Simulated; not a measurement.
# Ba2O6NH3, PBEsol: a self-consistent calculation at fixed positions

Program: an electronic-structure code (development build), plane waves with its own PAW datasets. The cell is a slab in vacuum. It was generated, and needn't be a real material.

## Input

Lengths are in Å, energies in eV and positions fractional. Keys for the starting density, mixing and convergence are left out.

```yaml
crystal:
  lattice:
    - [3.825628, 0.0, 0.0]
    - [-0.071744, 12.149355, 0.0]
    - [0.0, 0.0, 19.73225479]
  atoms:
    - { symbol: Ba, position: [0.02018, 0.513562, 0.47388802] }
    - { symbol: Ba, position: [0.990106, 0.843547, 0.48194771] }
    - { symbol: O, position: [0.020436, 0.259015, 0.44603974] }
    - { symbol: O, position: [0.012028, 0.08784, 0.44256714] }
    - { symbol: O, position: [0.993937, 0.188385, 0.53924295] }
    - { symbol: "N", position: [0.000688, 0.181387, 0.47807427] }
    - { symbol: O, position: [0.494348, 0.686467, 0.49365079] }
    - { symbol: O, position: [0.490707, 0.957254, 0.5525218] }
    - { symbol: O, position: [0.495338, 0.404529, 0.55743286] }
    - { symbol: H, position: [0.494156, 0.679907, 0.54924816] }
    - { symbol: H, position: [0.493992, 0.029743, 0.5373655] }
    - { symbol: H, position: [0.544083, 0.334662, 0.53405019] }
kpoints:
  mp_grid: { grid: [5, 2, 1], shift: [0.5, 0.0, 0.0] }
magnetization:
  spin_polarized: false
scf:
  occupations: { method: fermi_dirac }
hamiltonian:
  pseudopotentials: { kind: paw }
  xc: pbesol
basis:
  ecutwfc: 420
```

## Result

- Free energy: -15513.1806 eV per cell, -1292.7650 eV per atom (its zero depends on the PAW datasets)
- Energy extrapolated to zero smearing: -15513.1581 eV per cell
- Valence electrons: 64
- k-points at the start of the run: 6
- Spin: not polarised

Electrons near each atom are the smooth valence density's integral over a sphere (radii in Å: Ba 1.40, O 0.95, N 1.02, H 0.66). The spheres may overlap, only waves up to 11 Å⁻¹ are summed, and the values aren't ionic charges.

| Atom | Electrons |
|---|---|
| Ba 1 | 7.32 |
| Ba 2 | 7.35 |
| O 3 | 6.26 |
| O 4 | 5.81 |
| O 5 | 6.03 |
| N 6 | 7.14 |
| O 7 | 5.68 |
| O 8 | 5.77 |
| O 9 | 5.68 |
| H 10 | 0.77 |
| H 11 | 1.15 |
| H 12 | 1.00 |

Long-wave Fourier components of the smooth valence density, as its integral over the cell times exp(-iG·r), in electrons:

| h k l | d, Å | Re | Im |
|---|---|---|---|
| 0 0 1 | 19.732 | -61.1 | -1.16 |
| 0 1 0 | 12.149 | 3.80 | -7.38 |
| 0 1 1 | 10.346 | -4.01 | 6.19 |
| 0 1 -1 | 10.346 | -2.97 | 6.91 |
| 0 0 2 | 9.866 | 53.0 | 2.13 |
| 0 1 2 | 7.659 | 3.46 | -3.67 |
| 0 1 -2 | 7.659 | 1.73 | -4.81 |
| 0 0 3 | 6.577 | -41.2 | -2.80 |
| 0 2 0 | 6.075 | -2.42 | -2.01 |
| 0 2 1 | 5.806 | -1.04 | 4.28 |
| 0 2 -1 | 5.806 | 6.30 | -0.02 |
| 0 1 3 | 5.784 | -2.19 | 0.38 |
| 0 1 -3 | 5.784 | -0.36 | 1.42 |
| 0 2 2 | 5.173 | 3.44 | -6.37 |

This state isn't known to be the ground state.
